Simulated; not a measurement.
# Ba2O6TbSb, PBE: a self-consistent calculation at fixed positions

Program: an electronic-structure code (development build), plane waves with its own PAW datasets. The cell is a slab in vacuum. It was generated, and needn't be a real material.

## Input

Lengths are in Å, energies in eV and positions fractional. Keys for the starting density, mixing and convergence are left out.

```yaml
crystal:
  lattice:
    - [10.355038, 0.0, 0.0]
    - [-1.685409, 5.760527, 0.0]
    - [0.0, 0.0, 13.998417]
  atoms:
    - { symbol: Ba, position: [0.962209, 0.494249, 0.108125] }
    - { symbol: Ba, position: [0.671549, 0.75348, 0.038688] }
    - { symbol: O, position: [0.152195, 0.76611, 0.026113] }
    - { symbol: O, position: [0.680745, 0.241653, 0.028405] }
    - { symbol: O, position: [0.450992, 0.350635, 0.131682] }
    - { symbol: O, position: [0.951496, 0.878268, 0.110405] }
    - { symbol: O, position: [0.182274, 0.275498, 0.02584] }
    - { symbol: O, position: [0.455663, 0.932925, 0.130778] }
    - { symbol: Tb, position: [0.314026, 0.60187, 0.068638] }
    - { symbol: Sb, position: [0.582312, 0.235439, 0.154539] }
kpoints:
  mp_grid: { grid: [2, 3, 1], shift: [0.0, 0.5, 0.0] }
magnetization:
  spin_polarized: false
scf:
  occupations: { method: fermi_dirac }
  lower_state_search: "off"
hamiltonian:
  pseudopotentials: { kind: paw }
  xc: pbe
basis:
  ecutwfc: 420
```

## Result

- Free energy: -31724.5941 eV per cell, -3172.4594 eV per atom (its zero depends on the PAW datasets)
- Energy extrapolated to zero smearing: -31724.1624 eV per cell
- Valence electrons: 90
- k-points at the start of the run: 4
- Spin: not polarised

Electrons near each atom are the smooth valence density's integral over a sphere (radii in Å: Ba 1.40, O 0.95, Tb 1.40, Sb 1.40). The spheres may overlap, only waves up to 11 Å⁻¹ are summed, and the values aren't ionic charges.

| Atom | Electrons |
|---|---|
| Ba 1 | 7.45 |
| Ba 2 | 7.30 |
| O 3 | 5.42 |
| O 4 | 5.57 |
| O 5 | 5.80 |
| O 6 | 5.40 |
| O 7 | 5.37 |
| O 8 | 5.65 |
| Tb 9 | 16.92 |
| Sb 10 | 14.05 |

Long-wave Fourier components of the smooth valence density, as its integral over the cell times exp(-iG·r), in electrons:

| h k l | d, Å | Re | Im |
|---|---|---|---|
| 0 0 1 | 13.998 | 71.7 | -43.4 |
| 1 0 0 | 9.938 | -16.9 | -6.40 |
| 1 0 1 | 8.104 | -10.2 | 4.79 |
| 1 0 -1 | 8.104 | -10.0 | -20.8 |
| 0 0 2 | 6.999 | 31.5 | -59.7 |
| 0 1 0 | 5.761 | -12.2 | -0.50 |
| 1 -1 0 | 5.731 | -12.5 | -0.94 |
| 1 0 2 | 5.723 | -0.22 | 4.28 |
| 1 0 -2 | 5.723 | 7.22 | -24.3 |
| 0 1 1 | 5.327 | -15.9 | 7.97 |
| 0 1 -1 | 5.327 | -6.54 | -0.79 |
| 1 -1 1 | 5.303 | -14.3 | 11.8 |
| 1 -1 -1 | 5.303 | -2.46 | -4.44 |
| 2 0 0 | 4.969 | 2.38 | -5.97 |

This state isn't known to be the ground state.
